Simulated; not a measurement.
# V2Mg2O5, PBE: a self-consistent calculation at fixed positions

Program: an electronic-structure code (development build), plane waves with its own PAW datasets. The cell is a crystal's, with a point defect. It was generated, and needn't be a real material.

## Input

Lengths are in Å, energies in eV and positions fractional. Keys for the starting density, mixing and convergence are left out.

```yaml
crystal:
  lattice:
    - [5.266781, 0.034253, -0.019641]
    - [2.600963, -4.944052, 0.031416]
    - [0.019448, 0.04313, -5.242771]
  atoms:
    - { symbol: V, position: [0.335925, 0.355873, 0.986037] }
    - { symbol: V, position: [0.66751, 0.647326, 0.008574] }
    - { symbol: Mg, position: [0.199968, 0.613033, 0.528189] }
    - { symbol: Mg, position: [0.782089, 0.387355, 0.505842] }
    - { symbol: O, position: [0.499183, 0.500353, 0.756293] }
    - { symbol: O, position: [0.98677, 0.514104, 0.232895] }
    - { symbol: O, position: [0.482869, 0.516372, 0.234639] }
    - { symbol: O, position: [0.984992, 0.012189, 0.505354] }
    - { symbol: O, position: [0.470518, 0.011007, 0.992673] }
kpoints:
  mp_grid: { grid: [4, 4, 4], shift: [0.5, 0.5, 0.5] }
magnetization:
  spin_polarized: false
scf:
  occupations: { method: fermi_dirac }
  lower_state_search: "off"
hamiltonian:
  pseudopotentials: { kind: paw }
  xc: pbe
basis:
  ecutwfc: 420
```

## Result

- Free energy: -12513.7470 eV per cell, -1390.4163 eV per atom (its zero depends on the PAW datasets)
- Energy extrapolated to zero smearing: -12513.6259 eV per cell
- Valence electrons: 76
- k-points at the start of the run: 32
- Spin: not polarised

Electrons near each atom are the smooth valence density's integral over a sphere (radii in Å: V 1.40, Mg 1.40, O 0.95). The spheres may overlap, only waves up to 11 Å⁻¹ are summed, and the values aren't ionic charges.

| Atom | Electrons |
|---|---|
| V 1 | 13.24 |
| V 2 | 13.06 |
| Mg 3 | 9.83 |
| Mg 4 | 10.08 |
| O 5 | 5.86 |
| O 6 | 5.69 |
| O 7 | 5.79 |
| O 8 | 5.59 |
| O 9 | 5.74 |

Long-wave Fourier components of the smooth valence density, as its integral over the cell times exp(-iG·r), in electrons:

| h k l | d, Å | Re | Im |
|---|---|---|---|
| 0 0 1 | 5.242 | 5.63 | -2.81 |
| 0 1 0 | 4.960 | -30.9 | 0.37 |
| 1 0 0 | 4.677 | -11.2 | -0.29 |
| 1 1 0 | 4.627 | 5.08 | 0.10 |
| 0 1 -1 | 3.633 | -2.53 | -3.41 |
| 0 1 1 | 3.574 | 0.14 | 4.03 |
| 1 0 1 | 3.515 | -20.8 | -6.19 |
| 1 1 -1 | 3.471 | -20.9 | -6.07 |
| 1 1 1 | 3.467 | -25.1 | 4.53 |
| 1 0 -1 | 3.465 | -24.7 | 2.94 |
| 1 -1 0 | 2.817 | 8.72 | -0.80 |
| 1 2 0 | 2.784 | -1.67 | -1.59 |
| 2 1 0 | 2.633 | 23.4 | 1.84 |
| 0 0 2 | 2.621 | 23.3 | -3.54 |

This state isn't known to be the ground state.
